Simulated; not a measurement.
# CsKAg6Se4, r2SCAN: a self-consistent calculation at fixed positions

Program: an electronic-structure code (development build), plane waves with its own PAW datasets. The cell is a crystal's, with a point defect. It was generated, and needn't be a real material.

## Input

Lengths are in Å, energies in eV and positions fractional. Keys for the starting density, mixing and convergence are left out.

```yaml
crystal:
  lattice:
    - [0.064856, 4.276317, -0.049343]
    - [7.642096, -2.015909, 0.105482]
    - [3.125342, 0.144381, -8.127943]
  atoms:
    - { symbol: Cs, position: [0.131893, 0.267538, 0.958499] }
    - { symbol: K, position: [0.859067, 0.723537, 0.047143] }
    - { symbol: Ag, position: [0.604689, 0.178672, 0.362212] }
    - { symbol: Ag, position: [0.41073, 0.815928, 0.648813] }
    - { symbol: Se, position: [0.518821, 0.051903, 0.772157] }
    - { symbol: Se, position: [0.51082, 0.955187, 0.23062] }
    - { symbol: Ag, position: [0.069026, 0.128767, 0.595083] }
    - { symbol: Ag, position: [0.934128, 0.885213, 0.401408] }
    - { symbol: Se, position: [0.203368, 0.390288, 0.315467] }
    - { symbol: Se, position: [0.804382, 0.610917, 0.687178] }
    - { symbol: Ag, position: [0.683023, 0.377062, 0.560081] }
    - { symbol: Ag, position: [0.300568, 0.617264, 0.451113] }
kpoints:
  mp_grid: { grid: [5, 3, 3], shift: [0.0, 0.5, 0.0] }
magnetization:
  spin_polarized: false
scf:
  occupations: { method: fermi_dirac }
  lower_state_search: "off"
hamiltonian:
  pseudopotentials: { kind: paw }
  xc: r2scan
basis:
  ecutwfc: 500
```

## Result

- Free energy: -74769.0233 eV per cell, -6230.7519 eV per atom (its zero depends on the PAW datasets)
- Energy extrapolated to zero smearing: -74769.0213 eV per cell
- Valence electrons: 196
- k-points at the start of the run: 23
- Spin: not polarised

Electrons near each atom are the smooth valence density's integral over a sphere (radii in Å: Cs 1.40, K 1.40, Ag 1.40, Se 1.40). The spheres may overlap, only waves up to 11 Å⁻¹ are summed, and the values aren't ionic charges.

| Atom | Electrons |
|---|---|
| Cs 1 | 6.71 |
| K 2 | 7.81 |
| Ag 3 | 18.32 |
| Ag 4 | 18.29 |
| Se 5 | 15.30 |
| Se 6 | 15.32 |
| Ag 7 | 18.27 |
| Ag 8 | 18.25 |
| Se 9 | 15.24 |
| Se 10 | 15.24 |
| Ag 11 | 18.33 |
| Ag 12 | 18.28 |

Long-wave Fourier components of the smooth valence density, as its integral over the cell times exp(-iG·r), in electrons:

| h k l | d, Å | Re | Im |
|---|---|---|---|
| 0 0 1 | 8.159 | -78.0 | 1.28 |
| 0 1 0 | 7.191 | 17.9 | -1.30 |
| 0 1 1 | 6.670 | -2.64 | 0.69 |
| 0 1 -1 | 4.650 | 11.9 | 4.29 |
| 0 1 2 | 4.238 | -9.98 | 2.18 |
| 1 0 0 | 4.120 | -18.5 | 3.89 |
| 0 0 2 | 4.079 | -6.68 | -1.31 |
| 1 -1 0 | 4.074 | -16.8 | 2.74 |
| 1 0 1 | 3.874 | -6.33 | -0.16 |
| 0 2 1 | 3.818 | 25.7 | -2.82 |
| 1 -1 -1 | 3.761 | -14.6 | -0.95 |
| 0 2 0 | 3.595 | -0.54 | -2.56 |
| 1 -1 1 | 3.538 | 20.3 | -4.08 |
| 1 0 -1 | 3.509 | 11.9 | 3.84 |

This state isn't known to be the ground state.
